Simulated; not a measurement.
# BiNaF6, PBE: a self-consistent calculation at fixed positions

Program: an electronic-structure code (development build), plane waves with its own PAW datasets. The cell matches entry 1527497 of the Crystallography Open Database, at 1.032 times its volume per atom.

## Input

Lengths are in Å, energies in eV and positions fractional. Keys for the starting density, mixing and convergence are left out.

```yaml
crystal:
  lattice:
    - [5.525803, 0.0, 0.0]
    - [-2.762902, 4.785489, 0.0]
    - [0.0, -3.190323, 5.10675]
  atoms:
    - { symbol: Bi, position: [0.0, 0.0, 0.0] }
    - { symbol: Na, position: [0.5, 0.0, 0.5] }
    - { symbol: F, position: [0.399, 0.214, 0.24] }
    - { symbol: F, position: [0.026, 0.425, 0.24] }
    - { symbol: F, position: [0.815, 0.841, 0.24] }
    - { symbol: F, position: [0.601, 0.786, 0.76] }
    - { symbol: F, position: [0.974, 0.575, 0.76] }
    - { symbol: F, position: [0.185, 0.159, 0.76] }
kpoints:
  mp_grid: { grid: [4, 5, 4], shift: [0.0, 0.5, 0.5] }
magnetization:
  spin_polarized: false
scf:
  occupations: { method: cold, width: 0.0179 }
  lower_state_search: "off"
hamiltonian:
  pseudopotentials: { kind: paw }
  xc: pbe
basis:
  ecutwfc: 420
```

## Result

- Free energy: -18733.5170 eV per cell, -2341.6896 eV per atom (its zero depends on the PAW datasets)
- Energy extrapolated to zero smearing: -18733.5170 eV per cell
- Valence electrons: 66
- k-points at the start of the run: 40
- Spin: not polarised

Electrons near each atom are the smooth valence density's integral over a sphere (radii in Å: Bi 1.40, Na 1.40, F 0.96). The spheres may overlap, only waves up to 11 Å⁻¹ are summed, and the values aren't ionic charges.

| Atom | Electrons |
|---|---|
| Bi 1 | 13.10 |
| Na 2 | 8.13 |
| F 3 | 6.66 |
| F 4 | 6.66 |
| F 5 | 6.66 |
| F 6 | 6.66 |
| F 7 | 6.66 |
| F 8 | 6.66 |

Long-wave Fourier components of the smooth valence density, as its integral over the cell times exp(-iG·r), in electrons:

| h k l | d, Å | Re | Im |
|---|---|---|---|
| 0 0 1 | 5.107 | 5.91 | 0.00 |
| 0 1 -1 | 4.568 | 10.4 | 0.00 |
| 1 0 0 | 4.568 | 10.4 | 0.00 |
| 1 -1 0 | 4.568 | 10.4 | 0.00 |
| 0 1 0 | 4.059 | 15.6 | 0.00 |
| 1 -1 1 | 4.059 | 15.6 | 0.00 |
| 1 0 -1 | 4.059 | 15.6 | 0.00 |
| 0 1 -2 | 2.990 | 16.5 | 0.00 |
| 1 0 1 | 2.990 | 16.5 | 0.00 |
| 1 -1 -1 | 2.990 | 16.5 | 0.00 |
| 1 -2 1 | 2.763 | -0.19 | 0.00 |
| 1 1 -1 | 2.763 | -0.19 | 0.00 |
| 2 -1 0 | 2.763 | -0.19 | 0.00 |
| 0 1 1 | 2.580 | -5.68 | 0.00 |

This state isn't known to be the ground state.
